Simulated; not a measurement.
# Ru4S8, a composed functional: a self-consistent calculation at fixed positions

Program: an electronic-structure code (development build), plane waves with its own PAW datasets. The cell is a slab in vacuum. It was generated, and needn't be a real material.

## Input

Lengths are in Å, energies in eV and positions fractional. Keys for the starting density, mixing and convergence are left out.

```yaml
crystal:
  lattice:
    - [5.78721, 0.0, 0.0]
    - [-0.012531, 5.672445, 0.0]
    - [0.0, 0.0, 14.492437]
  atoms:
    - { symbol: Ru, position: [0.04391, 0.026912, 0.013088] }
    - { symbol: Ru, position: [0.019207, 0.487364, 0.211708] }
    - { symbol: Ru, position: [0.472333, 0.003426, 0.199318] }
    - { symbol: Ru, position: [0.480592, 0.483134, 0.037133] }
    - { symbol: S, position: [0.667314, 0.570971, 0.249868] }
    - { symbol: S, position: [0.363745, 0.069084, 0.355123] }
    - { symbol: S, position: [0.870116, 0.405002, 0.068175] }
    - { symbol: S, position: [0.115097, 0.875444, 0.167729] }
    - { symbol: S, position: [0.35925, 0.342061, 0.172353] }
    - { symbol: S, position: [0.612633, 0.864808, 0.045741] }
    - { symbol: S, position: [0.127604, 0.619208, 0.353129] }
    - { symbol: S, position: [0.854056, 0.107063, 0.271474] }
kpoints:
  mp_grid: { grid: [3, 3, 1], shift: [0.0, 0.5, 0.0] }
magnetization:
  spin_polarized: false
scf:
  occupations: { method: cold, width: 0.0127 }
  lower_state_search: "off"
hamiltonian:
  pseudopotentials: { kind: paw }
  xc: { exchange: r2scan, correlation: pbe }
basis:
  ecutwfc: 500
```

## Result

- Free energy: -30801.2380 eV per cell, -2566.7698 eV per atom (its zero depends on the PAW datasets)
- Energy extrapolated to zero smearing: -30801.2380 eV per cell
- Valence electrons: 112
- k-points at the start of the run: 5
- Spin: not polarised

Electrons near each atom are the smooth valence density's integral over a sphere (radii in Å: Ru 1.40, S 1.32). The spheres may overlap, only waves up to 11 Å⁻¹ are summed, and the values aren't ionic charges.

| Atom | Electrons |
|---|---|
| Ru 1 | 14.73 |
| Ru 2 | 15.73 |
| Ru 3 | 15.51 |
| Ru 4 | 15.15 |
| S 5 | 5.40 |
| S 6 | 5.02 |
| S 7 | 5.44 |
| S 8 | 5.51 |
| S 9 | 5.99 |
| S 10 | 5.32 |
| S 11 | 5.09 |
| S 12 | 5.17 |

Long-wave Fourier components of the smooth valence density, as its integral over the cell times exp(-iG·r), in electrons:

| h k l | d, Å | Re | Im |
|---|---|---|---|
| 0 0 1 | 14.492 | 47.7 | -69.8 |
| 0 0 2 | 7.246 | -7.81 | -28.4 |
| 1 0 0 | 5.787 | 0.53 | -8.56 |
| 0 1 0 | 5.672 | 0.14 | -4.47 |
| 1 0 1 | 5.375 | -7.42 | 0.45 |
| 1 0 -1 | 5.375 | 4.05 | 0.01 |
| 0 1 1 | 5.282 | -2.28 | -1.20 |
| 0 1 -1 | 5.282 | 2.47 | -5.83 |
| 0 0 3 | 4.831 | 8.46 | 3.40 |
| 1 0 2 | 4.522 | -1.14 | 5.79 |
| 1 0 -2 | 4.522 | -2.15 | -4.23 |
| 0 1 2 | 4.467 | 0.04 | 3.64 |
| 0 1 -2 | 4.467 | 4.79 | -4.15 |
| 1 -1 0 | 4.056 | -1.17 | -3.92 |

This state isn't known to be the ground state.
